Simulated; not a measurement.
# RuZn3N, PBE: a self-consistent calculation at fixed positions

Program: an electronic-structure code (development build), plane waves with its own PAW datasets. The cell is a known structure type with other elements put in, then strained and with its atoms displaced. It was generated, and needn't be a real material.

## Input

Lengths are in Å, energies in eV and positions fractional. Keys for the starting density, mixing and convergence are left out.

```yaml
crystal:
  lattice:
    - [4.110732, 0.018502, -0.003741]
    - [0.018502, 4.130981, -0.053146]
    - [-0.003741, -0.053146, 4.057217]
  atoms:
    - { symbol: Ru, position: [0.993813, 0.013887, 0.06398] }
    - { symbol: Zn, position: [0.973867, 0.546108, 0.46262] }
    - { symbol: Zn, position: [0.516239, 0.020544, 0.523718] }
    - { symbol: Zn, position: [0.583249, 0.494954, 0.070219] }
    - { symbol: "N", position: [0.480072, 0.493779, 0.490938] }
kpoints:
  mp_grid: { grid: [5, 4, 5], shift: [0.0, 0.0, 0.5] }
magnetization:
  spin_polarized: false
scf:
  occupations: { method: fermi_dirac }
  lower_state_search: "off"
hamiltonian:
  pseudopotentials: { kind: paw }
  xc: pbe
basis:
  ecutwfc: 420
```

## Result

- Free energy: -16215.8082 eV per cell, -3243.1616 eV per atom (its zero depends on the PAW datasets)
- Energy extrapolated to zero smearing: -16215.7452 eV per cell
- Valence electrons: 57
- k-points at the start of the run: 51
- Spin: not polarised

Electrons near each atom are the smooth valence density's integral over a sphere (radii in Å: Ru 1.40, Zn 1.40, N 1.02). The spheres may overlap, only waves up to 11 Å⁻¹ are summed, and the values aren't ionic charges.

| Atom | Electrons |
|---|---|
| Ru 1 | 15.01 |
| Zn 2 | 11.65 |
| Zn 3 | 11.50 |
| Zn 4 | 11.96 |
| N 5 | 4.95 |

Long-wave Fourier components of the smooth valence density, as its integral over the cell times exp(-iG·r), in electrons:

| h k l | d, Å | Re | Im |
|---|---|---|---|
| 0 1 0 | 4.130 | -1.34 | 0.02 |
| 1 0 0 | 4.111 | -0.38 | 7.47 |
| 0 0 1 | 4.056 | -3.16 | -9.93 |
| 0 1 -1 | 2.932 | 3.82 | -5.23 |
| 1 1 0 | 2.926 | 3.73 | -0.83 |
| 1 -1 0 | 2.901 | 3.92 | -6.72 |
| 1 0 -1 | 2.890 | 3.50 | 5.98 |
| 1 0 1 | 2.885 | 7.71 | -1.19 |
| 0 1 1 | 2.857 | 4.20 | 1.01 |
| 1 1 -1 | 2.396 | 25.8 | -1.23 |
| 1 -1 1 | 2.379 | 21.2 | -4.78 |
| 1 1 1 | 2.352 | 22.2 | -11.5 |
| 1 -1 -1 | 2.341 | 24.9 | 5.63 |
| 0 2 0 | 2.065 | 26.5 | -5.73 |

This state isn't known to be the ground state.
